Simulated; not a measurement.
# Si2Ba2Zn2, r2SCAN: a self-consistent calculation at fixed positions

Program: an electronic-structure code (development build), plane waves with its own PAW datasets. The cell is a known structure type with other elements put in, then strained and with its atoms displaced. It was generated, and needn't be a real material.

## Input

Lengths are in Å, energies in eV and positions fractional. Keys for the starting density, mixing and convergence are left out.

```yaml
crystal:
  lattice:
    - [4.576531, 0.086671, 0.077058]
    - [-2.213206, 3.83815, 0.018262]
    - [0.166927, 0.142054, 9.774357]
  atoms:
    - { symbol: Si, position: [0.328512, 0.694639, 0.255424] }
    - { symbol: Si, position: [0.642878, 0.30734, 0.767959] }
    - { symbol: Ba, position: [0.004582, 0.00233, 0.998451] }
    - { symbol: Ba, position: [0.99588, 0.989292, 0.494404] }
    - { symbol: Zn, position: [0.341848, 0.634272, 0.758378] }
    - { symbol: Zn, position: [0.671461, 0.334713, 0.242454] }
kpoints:
  mp_grid: { grid: [5, 5, 2], shift: [0.0, 0.5, 0.5] }
magnetization:
  spin_polarized: false
scf:
  occupations: { method: gaussian, width: 0.0254 }
  lower_state_search: "off"
hamiltonian:
  pseudopotentials: { kind: paw }
  xc: r2scan
basis:
  ecutwfc: 500
```

## Result

- Free energy: -19860.8322 eV per cell, -3310.1387 eV per atom (its zero depends on the PAW datasets)
- Energy extrapolated to zero smearing: -19860.8322 eV per cell
- Valence electrons: 52
- k-points at the start of the run: 25
- Spin: not polarised

Electrons near each atom are the smooth valence density's integral over a sphere (radii in Å: Si 1.40, Ba 1.40, Zn 1.40). The spheres may overlap, only waves up to 11 Å⁻¹ are summed, and the values aren't ionic charges.

| Atom | Electrons |
|---|---|
| Si 1 | 3.16 |
| Si 2 | 3.15 |
| Ba 3 | 7.36 |
| Ba 4 | 7.33 |
| Zn 5 | 11.21 |
| Zn 6 | 11.19 |

Long-wave Fourier components of the smooth valence density, as the integral over the cell of the density times exp(-iG·r), in electrons:

| h k l | d, Å | Re | Im |
|---|---|---|---|
| 0 0 1 | 9.767 | 1.46 | -0.24 |
| 0 0 2 | 4.884 | -13.2 | 1.46 |
| 1 0 0 | 4.005 | -1.80 | 0.17 |
| 0 1 0 | 3.878 | -2.53 | -0.81 |
| 1 -1 0 | 3.876 | 0.22 | 0.53 |
| 1 0 1 | 3.764 | 12.4 | -1.10 |
| 1 0 -1 | 3.650 | -13.6 | 0.99 |
| 0 1 1 | 3.640 | -12.1 | -2.24 |
| 1 -1 1 | 3.620 | -14.4 | 2.51 |
| 1 -1 -1 | 3.585 | 13.6 | -2.51 |
| 0 1 -1 | 3.570 | 11.0 | 0.94 |
| 0 0 3 | 3.256 | -2.90 | -0.21 |
| 1 0 2 | 3.165 | 19.0 | -0.24 |
| 0 1 2 | 3.080 | 16.7 | 1.13 |

This state isn't known to be the ground state.
